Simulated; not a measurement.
# AgAs, r2SCAN: a self-consistent calculation at fixed positions

Program: an electronic-structure code (development build), plane waves with its own PAW datasets. The system is an isolated atom, molecule or cluster in a periodic box.

## Input

Lengths are in Å, energies in eV and positions fractional. Keys for the starting density, mixing and convergence are left out.

```yaml
crystal:
  lattice:
    - [11.73427, 0.0, 0.0]
    - [0.0, 14.214089, 0.0]
    - [0.0, 0.0, 9.580145]
  atoms:
    - { symbol: Ag, position: [0.617541, 0.442632, 0.159336] }
    - { symbol: As, position: [0.52698, 0.65363, 0.157451] }
kpoints:
  mp_grid: { grid: [1, 1, 1], shift: [0.0, 0.0, 0.0] }
magnetization:
  spin_polarized: false
scf:
  occupations: { method: fermi_dirac }
  lower_state_search: "off"
hamiltonian:
  pseudopotentials: { kind: paw }
  xc: r2scan
basis:
  ecutwfc: 500
```

## Result

- Free energy: -12462.5195 eV per cell, -6231.2597 eV per atom (its zero depends on the PAW datasets)
- Energy extrapolated to zero smearing: -12462.3804 eV per cell
- Valence electrons: 34
- k-points at the start of the run: 1
- Spin: not polarised

Electrons near each atom are the smooth valence density's integral over a sphere (radii in Å: Ag 1.40, As 1.40). The spheres may overlap, only waves up to 11 Å⁻¹ are summed, and the values aren't ionic charges.

| Atom | Electrons |
|---|---|
| Ag 1 | 17.78 |
| As 2 | 13.47 |

Long-wave Fourier components of the smooth valence density, as its integral over the cell times exp(-iG·r), in electrons:

| h k l | d, Å | Re | Im |
|---|---|---|---|
| 0 1 0 | 14.214 | -25.8 | 5.70 |
| 1 0 0 | 11.734 | -28.0 | 14.8 |
| 0 0 1 | 9.580 | 17.6 | -27.2 |
| 1 1 0 | 9.049 | 22.7 | -19.6 |
| 1 -1 0 | 9.049 | 18.3 | -5.77 |
| 0 1 1 | 7.944 | -8.90 | 23.7 |
| 0 1 -1 | 7.944 | -17.8 | -17.6 |
| 1 0 1 | 7.421 | -2.64 | 30.0 |
| 1 0 -1 | 7.421 | -26.4 | -14.7 |
| 0 2 0 | 7.107 | 8.40 | -1.52 |
| 1 1 1 | 6.578 | -3.90 | -28.5 |
| 1 1 -1 | 6.578 | 27.4 | 8.04 |
| 1 -1 1 | 6.578 | 4.73 | -17.5 |
| 1 -1 -1 | 6.578 | 14.3 | 11.7 |

This state isn't known to be the ground state.
